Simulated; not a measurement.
# Na5ReO6, r2SCAN: a self-consistent calculation at fixed positions

Program: an electronic-structure code (development build), plane waves with its own PAW datasets. The cell is strained, with displaced atoms. It was generated, and needn't be a real material.

## Input

Lengths are in Å, energies in eV and positions fractional. Keys for the starting density, mixing and convergence are left out.

```yaml
crystal:
  lattice:
    - [2.662317, 4.288767, -0.07279]
    - [2.821395, -4.392392, 0.062198]
    - [1.948074, 0.044299, -5.183272]
  atoms:
    - { symbol: Na, position: [0.632815, 0.319429, 0.013802] }
    - { symbol: Na, position: [0.331008, 0.651132, 0.004705] }
    - { symbol: Na, position: [0.813857, 0.14768, 0.488776] }
    - { symbol: Na, position: [0.156834, 0.790127, 0.511874] }
    - { symbol: Na, position: [0.511441, 0.49911, 0.503301] }
    - { symbol: Re, position: [0.00397, 0.0136, 0.007037] }
    - { symbol: O, position: [0.65373, 0.923352, 0.204683] }
    - { symbol: O, position: [0.076693, 0.326652, 0.782808] }
    - { symbol: O, position: [0.374352, 0.09955, 0.788267] }
    - { symbol: O, position: [0.922029, 0.647637, 0.228818] }
    - { symbol: O, position: [0.800524, 0.809818, 0.805176] }
    - { symbol: O, position: [0.182627, 0.186283, 0.195772] }
kpoints:
  mp_grid: { grid: [4, 4, 4], shift: [0.0, 0.5, 0.0] }
magnetization:
  spin_polarized: false
scf:
  occupations: { method: fermi_dirac }
  lower_state_search: "off"
hamiltonian:
  pseudopotentials: { kind: paw }
  xc: r2scan
basis:
  ecutwfc: 500
```

## Result

- Free energy: -21738.4099 eV per cell, -1811.5342 eV per atom (its zero depends on the PAW datasets)
- Energy extrapolated to zero smearing: -21738.4099 eV per cell
- Valence electrons: 96
- k-points at the start of the run: 32
- Spin: not polarised

Electrons near each atom are the smooth valence density's integral over a sphere (radii in Å: Na 1.40, Re 1.40, O 0.95). The spheres may overlap, only waves up to 11 Å⁻¹ are summed, and the values aren't ionic charges.

| Atom | Electrons |
|---|---|
| Na 1 | 8.94 |
| Na 2 | 8.86 |
| Na 3 | 8.70 |
| Na 4 | 8.57 |
| Na 5 | 8.87 |
| Re 6 | 16.86 |
| O 7 | 6.02 |
| O 8 | 5.98 |
| O 9 | 5.90 |
| O 10 | 5.86 |
| O 11 | 5.89 |
| O 12 | 6.08 |

Long-wave Fourier components of the smooth valence density, as the integral over the cell of the density times exp(-iG·r), in electrons:

| h k l | d, Å | Re | Im |
|---|---|---|---|
| 0 0 1 | 5.178 | 12.4 | -1.15 |
| 0 1 0 | 4.504 | 9.48 | -1.37 |
| 1 -1 0 | 4.337 | 11.4 | 1.21 |
| 1 0 0 | 4.327 | 7.98 | 0.91 |
| 0 1 1 | 4.039 | 10.0 | -3.06 |
| 1 0 1 | 3.996 | 7.55 | -3.49 |
| 1 -1 1 | 3.377 | 7.17 | 1.46 |
| 1 -1 -1 | 3.275 | 6.79 | 0.21 |
| 0 1 -1 | 2.989 | 1.46 | -2.75 |
| 1 0 -1 | 2.901 | -2.70 | -0.86 |
| 1 1 1 | 2.710 | -3.22 | -2.72 |
| 1 0 2 | 2.613 | -7.09 | -0.01 |
| 0 1 2 | 2.600 | -4.45 | 0.61 |
| 0 0 2 | 2.589 | 16.5 | -2.06 |

This state isn't known to be the ground state.
